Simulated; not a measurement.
# Cs2S4P6, a composed functional: a self-consistent calculation at fixed positions

Program: an electronic-structure code (development build), plane waves with its own PAW datasets. The cell is a known structure type with other elements put in, at an estimated volume. It was generated, and needn't be a real material.

## Input

Lengths are in Å, energies in eV and positions fractional. Keys for the starting density, mixing and convergence are left out.

```yaml
crystal:
  lattice:
    - [0.0, 4.302404, 0.0]
    - [8.045247, -2.151202, 0.0]
    - [3.490438, 0.0, -8.222944]
  atoms:
    - { symbol: Cs, position: [0.1356, 0.2712, 0.9572] }
    - { symbol: Cs, position: [0.8644, 0.7288, 0.0428] }
    - { symbol: S, position: [0.1924, 0.3848, 0.3167] }
    - { symbol: S, position: [0.8076, 0.6152, 0.6833] }
    - { symbol: P, position: [0.5954, 0.1908, 0.3527] }
    - { symbol: P, position: [0.4046, 0.8092, 0.6473] }
    - { symbol: P, position: [0.6886, 0.3772, 0.5752] }
    - { symbol: P, position: [0.3114, 0.6228, 0.4248] }
    - { symbol: P, position: [0.0564, 0.1128, 0.6028] }
    - { symbol: P, position: [0.9436, 0.8872, 0.3972] }
    - { symbol: S, position: [0.5215, 0.043, 0.7658] }
    - { symbol: S, position: [0.4785, 0.957, 0.2342] }
kpoints:
  mp_grid: { grid: [4, 3, 3], shift: [0.5, 0.0, 0.5] }
magnetization:
  spin_polarized: false
scf:
  occupations: { method: fermi_dirac }
  lower_state_search: "off"
hamiltonian:
  pseudopotentials: { kind: paw }
  xc: { exchange: pbe, correlation: pbe }
basis:
  ecutwfc: 420
```

## Result

- Free energy: -19479.8976 eV per cell, -1623.3248 eV per atom (its zero depends on the PAW datasets)
- Energy extrapolated to zero smearing: -19479.8015 eV per cell
- Valence electrons: 72
- k-points at the start of the run: 18
- Spin: not polarised

Electrons near each atom are the smooth valence density's integral over a sphere (radii in Å: Cs 1.40, S 1.32, P 1.39). The spheres may overlap, only waves up to 11 Å⁻¹ are summed, and the values aren't ionic charges.

| Atom | Electrons |
|---|---|
| Cs 1 | 6.70 |
| Cs 2 | 6.70 |
| S 3 | 5.19 |
| S 4 | 5.19 |
| P 5 | 4.10 |
| P 6 | 4.10 |
| P 7 | 4.12 |
| P 8 | 4.12 |
| P 9 | 4.06 |
| P 10 | 4.06 |
| S 11 | 5.25 |
| S 12 | 5.25 |

Long-wave Fourier components of the smooth valence density, as its integral over the cell times exp(-iG·r), in electrons:

| h k l | d, Å | Re | Im |
|---|---|---|---|
| 0 0 1 | 8.223 | -8.66 | 0.00 |
| 0 1 0 | 7.406 | 3.67 | 0.00 |
| 0 1 1 | 7.038 | 0.78 | 0.00 |
| 0 1 -1 | 4.670 | 1.19 | 0.00 |
| 0 1 2 | 4.397 | 1.25 | 0.00 |
| 1 0 0 | 4.132 | -0.11 | 0.00 |
| 1 -1 0 | 4.132 | -0.11 | 0.00 |
| 0 0 2 | 4.112 | -1.28 | 0.00 |
| 0 2 1 | 4.014 | 0.95 | 0.00 |
| 1 0 1 | 3.865 | 0.16 | 0.00 |
| 1 -1 -1 | 3.865 | 0.17 | 0.00 |
| 0 2 0 | 3.703 | -4.02 | 0.00 |
| 1 0 -1 | 3.540 | 7.64 | 0.00 |
| 1 -1 1 | 3.540 | 7.64 | 0.00 |

This state isn't known to be the ground state.
